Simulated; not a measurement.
# CrCo, PBE with spin-orbit coupling: a self-consistent calculation at fixed positions

Program: an electronic-structure code (development build), plane waves with its own PAW datasets. The cell is a known structure type with other elements put in, at an estimated volume. It was generated, and needn't be a real material.

## Input

Lengths are in Å, energies in eV and positions fractional. Keys for the starting density, mixing and convergence are left out.

```yaml
crystal:
  lattice:
    - [2.78486247, 0.0, 0.0]
    - [0.0, 2.78486247, 0.0]
    - [0.0, 0.0, 2.78486247]
  atoms:
    - { symbol: Cr, position: [0.0, 0.0, 0.0], spin: 2.96, spin_axis: [0.0, 0.0, 1.0] }
    - { symbol: Co, position: [0.5, 0.5, 0.5], spin: 2.96, spin_axis: [0.6343, 0.0, 0.77309] }
kpoints:
  mp_grid: { grid: [6, 6, 6], shift: [0.5, 0.5, 0.5] }
magnetization:
  noncollinear: true
  spin_orbit: true
scf:
  occupations: { method: fermi_dirac, width: 0.091 }
hamiltonian:
  pseudopotentials: { kind: paw_fr }
  xc: pbe
basis:
  ecutwfc: 420
```

## Result

The moments were held by a constraint that the input above leaves out: spin_locking {"lock_directions": true}.

- Free energy: -8503.8625 eV per cell, -4251.9313 eV per atom (its zero depends on the PAW datasets)
- Energy extrapolated to zero smearing: -8503.8380 eV per cell
- Valence electrons: 31
- k-points at the start of the run: 54
- Spin: spinor wavefunctions
- Total spin moment of the cell: about (0.8, 0.0, 2.6) μB

Electrons near each atom are the smooth valence density's integral over a sphere (radii in Å: Cr 1.40, Co 1.39). The spheres may overlap, only waves up to 11 Å⁻¹ are summed, and the values aren't ionic charges. The spin moments are the program's own, under a smooth weight round each atom that overlaps its neighbours', so an atom can show some of a neighbour's spin and they needn't add up to the total.

| Atom | Electrons | Spin moment (x, y, z), μB |
|---|---|---|
| Cr 1 | 13.92 | 0.02, 0.00, 1.49 |
| Co 2 | 17.23 | 0.76, 0.00, 1.03 |

Long-wave Fourier components of the smooth valence density, as the integral over the cell of the density times exp(-iG·r), in electrons:

| h k l | d, Å | Re | Im |
|---|---|---|---|
| 0 0 1 | 2.785 | -3.19 | 0.00 |
| 0 1 0 | 2.785 | -3.19 | 0.00 |
| 1 0 0 | 2.785 | -3.19 | 0.00 |
| 0 1 1 | 1.969 | 15.8 | 0.00 |
| 0 1 -1 | 1.969 | 15.8 | 0.00 |
| 1 0 1 | 1.969 | 15.8 | 0.00 |
| 1 0 -1 | 1.969 | 15.8 | 0.00 |
| 1 1 0 | 1.969 | 15.8 | 0.00 |
| 1 -1 0 | 1.969 | 15.8 | 0.00 |
| 1 1 1 | 1.608 | -2.68 | 0.00 |
| 1 1 -1 | 1.608 | -2.68 | 0.00 |
| 1 -1 1 | 1.608 | -2.68 | 0.00 |
| 1 -1 -1 | 1.608 | -2.68 | 0.00 |
| 0 0 2 | 1.392 | 10.3 | 0.00 |
